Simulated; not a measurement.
# Cl4Ti2, r2SCAN: a self-consistent calculation at fixed positions

Program: an electronic-structure code (development build), plane waves with its own PAW datasets. The cell is a known structure type with other elements put in, at an estimated volume. It was generated, and needn't be a real material.

## Input

Lengths are in Å, energies in eV and positions fractional. Keys for the starting density, mixing and convergence are left out.

```yaml
crystal:
  lattice:
    - [0.0, 0.0, 5.483977]
    - [5.544828, 0.0, 0.0]
    - [2.772414, 5.144572, -2.741988]
  atoms:
    - { symbol: Cl, position: [0.11171, 0.09529, 0.22342] }
    - { symbol: Cl, position: [0.88829, 0.90471, 0.77658] }
    - { symbol: Cl, position: [0.38829, 0.31871, 0.77658] }
    - { symbol: Cl, position: [0.61171, 0.68129, 0.22342] }
    - { symbol: Ti, position: [0.25, 0.0, 0.0] }
    - { symbol: Ti, position: [0.75, 0.0, 0.0] }
kpoints:
  mp_grid: { grid: [4, 4, 4], shift: [0.0, 0.0, 0.0] }
magnetization:
  spin_polarized: false
scf:
  occupations: { method: fermi_dirac, width: 0.017 }
  lower_state_search: "off"
hamiltonian:
  pseudopotentials: { kind: paw }
  xc: r2scan
basis:
  ecutwfc: 500
```

## Result

- Free energy: -9349.2267 eV per cell, -1558.2045 eV per atom (its zero depends on the PAW datasets)
- Energy extrapolated to zero smearing: -9349.2267 eV per cell
- Valence electrons: 52
- k-points at the start of the run: 18
- Spin: not polarised

Electrons near each atom are the smooth valence density's integral over a sphere (radii in Å: Cl 1.28, Ti 1.40). The spheres may overlap, only waves up to 11 Å⁻¹ are summed, and the values aren't ionic charges.

| Atom | Electrons |
|---|---|
| Cl 1 | 6.52 |
| Cl 2 | 6.52 |
| Cl 3 | 6.52 |
| Cl 4 | 6.52 |
| Ti 5 | 12.07 |
| Ti 6 | 12.07 |

Long-wave Fourier components of the smooth valence density, as its integral over the cell times exp(-iG·r), in electrons:

| h k l | d, Å | Re | Im |
|---|---|---|---|
| 0 0 1 | 5.145 | 23.4 | 0.00 |
| 0 1 0 | 4.881 | 23.8 | 0.00 |
| 0 1 1 | 4.881 | 23.8 | 0.00 |
| 1 -1 0 | 3.107 | 14.0 | 0.00 |
| 1 1 1 | 3.107 | -14.0 | 0.00 |
| 1 1 -1 | 3.107 | 14.0 | 0.00 |
| 1 -1 -2 | 3.107 | -14.0 | 0.00 |
| 0 1 2 | 2.917 | 12.8 | 0.00 |
| 0 1 -1 | 2.917 | 12.8 | 0.00 |
| 0 2 1 | 2.772 | 3.43 | 0.00 |
| 2 0 -1 | 2.742 | -1.39 | 0.00 |
| 0 0 2 | 2.572 | 2.90 | 0.00 |
| 0 2 0 | 2.441 | 11.0 | 0.00 |
| 0 2 2 | 2.441 | 11.0 | 0.00 |

This state isn't known to be the ground state.
